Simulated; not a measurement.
# OI2, a composed functional: a self-consistent calculation at fixed positions

Program: an electronic-structure code (development build), plane waves with its own PAW datasets. The system is an isolated atom, molecule or cluster in a periodic box.

## Input

Lengths are in Å, energies in eV and positions fractional. Keys for the starting density, mixing and convergence are left out.

```yaml
crystal:
  lattice:
    - [11.278317, 0.0, 0.0]
    - [0.0, 11.278317, 0.0]
    - [0.0, 0.0, 11.278317]
  atoms:
    - { symbol: O, position: [0.5, 0.5, 0.5] }
    - { symbol: I, position: [0.639520567, 0.5, 0.596789676] }
    - { symbol: I, position: [0.360479433, 0.5, 0.596789676] }
kpoints:
  mp_grid: { grid: [1, 1, 1], shift: [0, 0, 0] }
magnetization:
  spin_polarized: false
scf:
  occupations: { method: gaussian, width: 0.0791 }
hamiltonian:
  pseudopotentials: { kind: paw }
  xc:
    exchange: pbe
    correlation: pbe
    exx: [{ coeff: 0.3, omega: 0.649 }, { coeff: 0.117 }]
basis:
  ecutwfc: 420
```

## Result

- Free energy: -15599.0039 eV per cell, -5199.6680 eV per atom (its zero depends on the PAW datasets)
- Valence electrons: 40
- k-points at the start of the run: 1
- Spin: not polarised

Electrons near each atom are the smooth valence density's integral over a sphere (radii in Å: O 0.95, I 1.40). The spheres may overlap, only waves up to 11 Å⁻¹ are summed, and the values aren't ionic charges.

| Atom | Electrons |
|---|---|
| O 1 | 5.75 |
| I 2 | 15.21 |
| I 3 | 15.21 |

Long-wave Fourier components of the smooth valence density, as its integral over the cell times exp(-iG·r), in electrons:

| h k l | d, Å | Re | Im |
|---|---|---|---|
| 0 0 1 | 11.278 | -32.6 | 18.5 |
| 0 1 0 | 11.278 | -38.3 | 0.00 |
| 1 0 0 | 11.278 | -26.8 | 0.00 |
| 0 1 1 | 7.975 | 31.2 | -17.6 |
| 0 1 -1 | 7.975 | 31.2 | 17.6 |
| 1 0 1 | 7.975 | 22.1 | -11.4 |
| 1 0 -1 | 7.975 | 22.1 | 11.4 |
| 1 1 0 | 7.975 | 25.7 | 0.00 |
| 1 -1 0 | 7.975 | 25.7 | 0.00 |
| 1 1 1 | 6.511 | -21.2 | 10.9 |
| 1 1 -1 | 6.511 | -21.2 | -10.9 |
| 1 -1 1 | 6.511 | -21.2 | 10.9 |
| 1 -1 -1 | 6.511 | -21.2 | -10.9 |
| 0 0 2 | 5.639 | 15.5 | -26.7 |

This state isn't known to be the ground state.
